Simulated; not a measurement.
# Hg2Cl4Cs2PdBr, a composed functional: a self-consistent calculation at fixed positions

Program: an electronic-structure code (development build), plane waves with its own PAW datasets. The cell is a crystal's, with a point defect. It was generated, and needn't be a real material.

## Input

Lengths are in Å, energies in eV and positions fractional. Keys for the starting density, mixing and convergence are left out.

```yaml
crystal:
  lattice:
    - [-3.996821, 4.108134, 4.375772]
    - [4.062008, -4.117745, 4.443544]
    - [3.989488, 4.110412, -4.38448]
  atoms:
    - { symbol: Hg, position: [0.344667, 0.34348, 0.990799] }
    - { symbol: Hg, position: [0.667611, 0.651961, 0.016014] }
    - { symbol: Cl, position: [0.200104, 0.194374, 0.410764] }
    - { symbol: Cl, position: [0.206159, 0.810482, 0.008037] }
    - { symbol: Cl, position: [0.816589, 0.822766, 0.622251] }
    - { symbol: Cl, position: [0.802089, 0.197435, 0.994164] }
    - { symbol: Cs, position: [0.760431, 0.249634, 0.495667] }
    - { symbol: Cs, position: [0.233146, 0.727503, 0.496799] }
    - { symbol: Pd, position: [0.001881, 0.996356, 0.01388] }
    - { symbol: Br, position: [0.422269, 0.277344, 0.701638] }
kpoints:
  mp_grid: { grid: [3, 3, 3], shift: [0.0, 0.5, 0.0] }
magnetization:
  spin_polarized: false
scf:
  occupations: { method: gaussian, width: 0.0204 }
  lower_state_search: "off"
hamiltonian:
  pseudopotentials: { kind: paw }
  xc: { exchange: rpbe, correlation: pbe }
total_charge: -1
basis:
  ecutwfc: 420
```

## Result

- Free energy: -53112.3071 eV per cell, -5311.2307 eV per atom (its zero depends on the PAW datasets)
- Energy extrapolated to zero smearing: -53112.3071 eV per cell
- Valence electrons: 112
- k-points at the start of the run: 14
- Spin: not polarised

Electrons near each atom are the smooth valence density's integral over a sphere (radii in Å: Hg 1.40, Cl 1.28, Cs 1.40, Pd 1.40, Br 1.40). The spheres may overlap, only waves up to 11 Å⁻¹ are summed, and the values aren't ionic charges.

| Atom | Electrons |
|---|---|
| Hg 1 | 18.89 |
| Hg 2 | 18.81 |
| Cl 3 | 6.86 |
| Cl 4 | 6.35 |
| Cl 5 | 6.35 |
| Cl 6 | 6.32 |
| Cs 7 | 6.73 |
| Cs 8 | 6.73 |
| Pd 9 | 17.69 |
| Br 10 | 7.31 |

Long-wave Fourier components of the smooth valence density, as its integral over the cell times exp(-iG·r), in electrons:

| h k l | d, Å | Re | Im |
|---|---|---|---|
| 0 1 -1 | 6.019 | -3.50 | 3.42 |
| 1 0 0 | 6.006 | 1.47 | -2.17 |
| 0 1 0 | 5.990 | 3.09 | -5.60 |
| 1 0 -1 | 5.903 | 0.49 | 6.85 |
| 1 -1 0 | 5.756 | 43.6 | -5.93 |
| 0 0 1 | 5.746 | 38.9 | 3.49 |
| 1 1 -1 | 4.409 | 18.9 | 0.32 |
| 1 -1 1 | 4.109 | 40.6 | 0.09 |
| 1 -1 -1 | 4.025 | 34.8 | -2.99 |
| 0 2 -1 | 3.521 | 16.4 | 5.50 |
| 1 1 0 | 3.513 | 10.7 | 4.94 |
| 1 1 -2 | 3.483 | 13.5 | -1.99 |
| 2 0 -1 | 3.480 | 13.8 | -1.08 |
| 1 -2 1 | 3.393 | -14.2 | 1.17 |

This state isn't known to be the ground state.
